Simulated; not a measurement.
# O2Cu2Cs2, a composed functional: a self-consistent calculation at fixed positions

Program: an electronic-structure code (development build), plane waves with its own PAW datasets. The cell is strained, with displaced atoms. It was generated, and needn't be a real material.

## Input

Lengths are in Å, energies in eV and positions fractional. Keys for the starting density, mixing and convergence are left out.

```yaml
crystal:
  lattice:
    - [5.966936, 0.004094, -0.000843]
    - [2.979916, -5.173825, 0.005264]
    - [0.000727, 0.005649, -5.146849]
  atoms:
    - { symbol: O, position: [0.926899, 0.196303, 0.741157] }
    - { symbol: O, position: [0.083745, 0.78675, 0.250207] }
    - { symbol: Cu, position: [0.945532, 0.059955, 0.003716] }
    - { symbol: Cu, position: [0.979148, 0.990417, 0.521273] }
    - { symbol: Cs, position: [0.340469, 0.349139, 0.748688] }
    - { symbol: Cs, position: [0.639551, 0.673661, 0.24165] }
kpoints:
  mp_grid: { grid: [4, 4, 4], shift: [0.5, 0.5, 0.0] }
magnetization:
  spin_polarized: false
scf:
  occupations: { method: fermi_dirac }
  lower_state_search: "off"
hamiltonian:
  pseudopotentials: { kind: paw }
  xc:
    exchange: { pbe: { weight: 1.0, kappa: 1.028, mu: 0.1533 } }
    correlation: pbe
basis:
  ecutwfc: 420
```

## Result

- Free energy: -25535.1456 eV per cell, -4255.8576 eV per atom (its zero depends on the PAW datasets)
- Energy extrapolated to zero smearing: -25535.1446 eV per cell
- Valence electrons: 68
- k-points at the start of the run: 32
- Spin: not polarised

Electrons near each atom are the smooth valence density's integral over a sphere (radii in Å: O 0.95, Cu 1.40, Cs 1.40). The spheres may overlap, only waves up to 11 Å⁻¹ are summed, and the values aren't ionic charges.

| Atom | Electrons |
|---|---|
| O 1 | 6.07 |
| O 2 | 5.66 |
| Cu 3 | 20.00 |
| Cu 4 | 20.23 |
| Cs 5 | 6.69 |
| Cs 6 | 6.70 |

Long-wave Fourier components of the smooth valence density, as the integral over the cell of the density times exp(-iG·r), in electrons:

| h k l | d, Å | Re | Im |
|---|---|---|---|
| 0 1 0 | 5.176 | 30.0 | -4.63 |
| 1 0 0 | 5.173 | 36.1 | 7.26 |
| 1 1 0 | 5.167 | 37.4 | 2.95 |
| 0 0 1 | 5.147 | 0.10 | 1.80 |
| 0 1 -1 | 3.654 | -17.6 | -8.00 |
| 1 0 1 | 3.651 | 0.82 | 5.61 |
| 1 1 -1 | 3.648 | 1.14 | -5.38 |
| 1 0 -1 | 3.646 | -2.85 | 1.02 |
| 0 1 1 | 3.646 | 15.4 | -4.49 |
| 1 1 1 | 3.645 | -0.85 | -1.70 |
| 1 -1 0 | 2.989 | 29.1 | 11.5 |
| 1 2 0 | 2.985 | 28.6 | -2.98 |
| 2 1 0 | 2.983 | 41.6 | 9.15 |
| 0 2 0 | 2.588 | 14.5 | -8.05 |

This state isn't known to be the ground state.
